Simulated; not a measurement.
# Sb4Be4Na4, a composed functional: a self-consistent calculation at fixed positions

Program: an electronic-structure code (development build), plane waves with its own PAW datasets. The cell is a slab in vacuum. It was generated, and needn't be a real material.

## Input

Lengths are in Å, energies in eV and positions fractional. Keys for the starting density, mixing and convergence are left out.

```yaml
crystal:
  lattice:
    - [4.162573, 0.0, 0.0]
    - [-2.232664, -3.569897, 0.0]
    - [0.0, 0.0, 28.572318]
  atoms:
    - { symbol: Sb, position: [0.542081, 0.198263, 0.284994] }
    - { symbol: Sb, position: [0.427301, 0.14034, 0.605901] }
    - { symbol: Sb, position: [0.269429, 0.648965, 0.115792] }
    - { symbol: Sb, position: [0.228518, 0.540529, 0.440817] }
    - { symbol: Be, position: [0.664869, 0.311291, 0.125722] }
    - { symbol: Be, position: [0.467889, 0.156671, 0.445044] }
    - { symbol: Be, position: [0.233022, 0.608514, 0.284045] }
    - { symbol: Be, position: [0.057455, 0.457903, 0.601567] }
    - { symbol: Na, position: [0.869946, 0.948504, 0.203774] }
    - { symbol: Na, position: [0.809491, 0.841299, 0.529326] }
    - { symbol: Na, position: [0.924767, 0.008343, 0.038438] }
    - { symbol: Na, position: [0.868202, 0.879893, 0.355428] }
kpoints:
  mp_grid: { grid: [5, 5, 1], shift: [0.5, 0.0, 0.0] }
magnetization:
  spin_polarized: false
scf:
  occupations: { method: gaussian, width: 0.0361 }
  lower_state_search: "off"
hamiltonian:
  pseudopotentials: { kind: paw }
  xc: { exchange: rpw86, correlation: none }
basis:
  ecutwfc: 420
```

## Result

- Free energy: -32143.5443 eV per cell, -2678.6287 eV per atom (its zero depends on the PAW datasets)
- Energy extrapolated to zero smearing: -32143.5413 eV per cell
- Valence electrons: 104
- k-points at the start of the run: 13
- Spin: not polarised

Electrons near each atom are the smooth valence density's integral over a sphere (radii in Å: Sb 1.40, Be 1.31, Na 1.40). The spheres may overlap, only waves up to 11 Å⁻¹ are summed, and the values aren't ionic charges.

| Atom | Electrons |
|---|---|
| Sb 1 | 13.41 |
| Sb 2 | 13.27 |
| Sb 3 | 13.36 |
| Sb 4 | 13.34 |
| Be 5 | 1.98 |
| Be 6 | 1.92 |
| Be 7 | 2.03 |
| Be 8 | 1.91 |
| Na 9 | 8.23 |
| Na 10 | 8.25 |
| Na 11 | 8.20 |
| Na 12 | 8.27 |

Long-wave Fourier components of the smooth valence density, as its integral over the cell times exp(-iG·r), in electrons:

| h k l | d, Å | Re | Im |
|---|---|---|---|
| 0 0 1 | 28.572 | -23.3 | -39.6 |
| 0 0 2 | 14.286 | 9.39 | -17.9 |
| 0 0 3 | 9.524 | 0.03 | 0.91 |
| 0 0 4 | 7.143 | -10.2 | -15.5 |
| 0 0 5 | 5.715 | 0.15 | -9.56 |
| 0 0 6 | 4.762 | -13.3 | 17.6 |
| 0 0 7 | 4.082 | 11.3 | -10.9 |
| 1 -1 0 | 3.662 | 4.62 | 6.57 |
| 1 -1 1 | 3.632 | 8.11 | 8.10 |
| 1 -1 -1 | 3.632 | -11.5 | 9.12 |
| 0 0 8 | 3.571 | 0.36 | 2.17 |
| 0 1 0 | 3.570 | 15.2 | 4.79 |
| 1 -1 2 | 3.547 | 3.99 | 17.0 |
| 1 -1 -2 | 3.547 | 7.80 | 10.2 |

This state isn't known to be the ground state.
